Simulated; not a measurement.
# Nd2Fe2Se6, PBE: a self-consistent calculation at fixed positions

Program: an electronic-structure code (development build), plane waves with its own PAW datasets. The cell is a known structure type with other elements put in, then strained and with its atoms displaced. It was generated, and needn't be a real material.

## Input

Lengths are in Å, energies in eV and positions fractional. Keys for the starting density, mixing and convergence are left out.

```yaml
crystal:
  lattice:
    - [4.014048, 0.007427, -0.044055]
    - [1.995528, -5.921595, -0.093279]
    - [0.101838, -0.106416, -8.845091]
  atoms:
    - { symbol: Nd, position: [0.749013, 0.480629, 0.7566] }
    - { symbol: Nd, position: [0.23629, 0.503009, 0.250722] }
    - { symbol: Fe, position: [0.997824, 0.003377, 0.001764] }
    - { symbol: Fe, position: [0.007849, 0.000142, 0.502644] }
    - { symbol: Se, position: [0.357789, 0.287383, 0.949731] }
    - { symbol: Se, position: [0.641251, 0.706681, 0.443953] }
    - { symbol: Se, position: [0.637842, 0.716625, 0.058312] }
    - { symbol: Se, position: [0.357137, 0.285329, 0.554172] }
    - { symbol: Se, position: [0.093594, 0.829984, 0.752795] }
    - { symbol: Se, position: [0.932571, 0.16669, 0.24799] }
kpoints:
  mp_grid: { grid: [5, 3, 2], shift: [0.5, 0.0, 0.5] }
magnetization:
  spin_polarized: false
scf:
  occupations: { method: fermi_dirac }
  lower_state_search: "off"
hamiltonian:
  pseudopotentials: { kind: paw }
  xc: pbe
basis:
  ecutwfc: 420
```

## Result

- Free energy: -56442.8822 eV per cell, -5644.2882 eV per atom (its zero depends on the PAW datasets)
- Energy extrapolated to zero smearing: -56442.2389 eV per cell
- Valence electrons: 156
- k-points at the start of the run: 15
- Spin: not polarised

Electrons near each atom are the smooth valence density's integral over a sphere (radii in Å: Nd 1.40, Fe 1.40, Se 1.40). The spheres may overlap, only waves up to 11 Å⁻¹ are summed, and the values aren't ionic charges.

| Atom | Electrons |
|---|---|
| Nd 1 | 11.57 |
| Nd 2 | 11.58 |
| Fe 3 | 15.49 |
| Fe 4 | 15.45 |
| Se 5 | 15.07 |
| Se 6 | 15.01 |
| Se 7 | 15.02 |
| Se 8 | 15.03 |
| Se 9 | 15.12 |
| Se 10 | 15.16 |

Long-wave Fourier components of the smooth valence density, as its integral over the cell times exp(-iG·r), in electrons:

| h k l | d, Å | Re | Im |
|---|---|---|---|
| 0 0 1 | 8.841 | 0.96 | -0.82 |
| 0 1 0 | 5.924 | 7.57 | -1.40 |
| 0 1 1 | 4.977 | -4.11 | 0.00 |
| 0 1 -1 | 4.867 | 4.96 | -0.43 |
| 0 0 2 | 4.421 | 22.4 | -0.53 |
| 1 0 0 | 3.806 | 16.4 | -2.50 |
| 1 1 0 | 3.796 | 17.0 | -2.67 |
| 0 1 2 | 3.585 | 19.6 | -2.35 |
| 1 1 1 | 3.526 | -9.69 | 3.43 |
| 1 0 1 | 3.513 | 8.59 | -0.22 |
| 0 1 -2 | 3.503 | 20.5 | 1.18 |
| 1 0 -1 | 3.479 | -8.46 | 1.89 |
| 1 1 -1 | 3.452 | 10.0 | -1.99 |
| 0 2 0 | 2.962 | -14.3 | 0.11 |

This state isn't known to be the ground state.
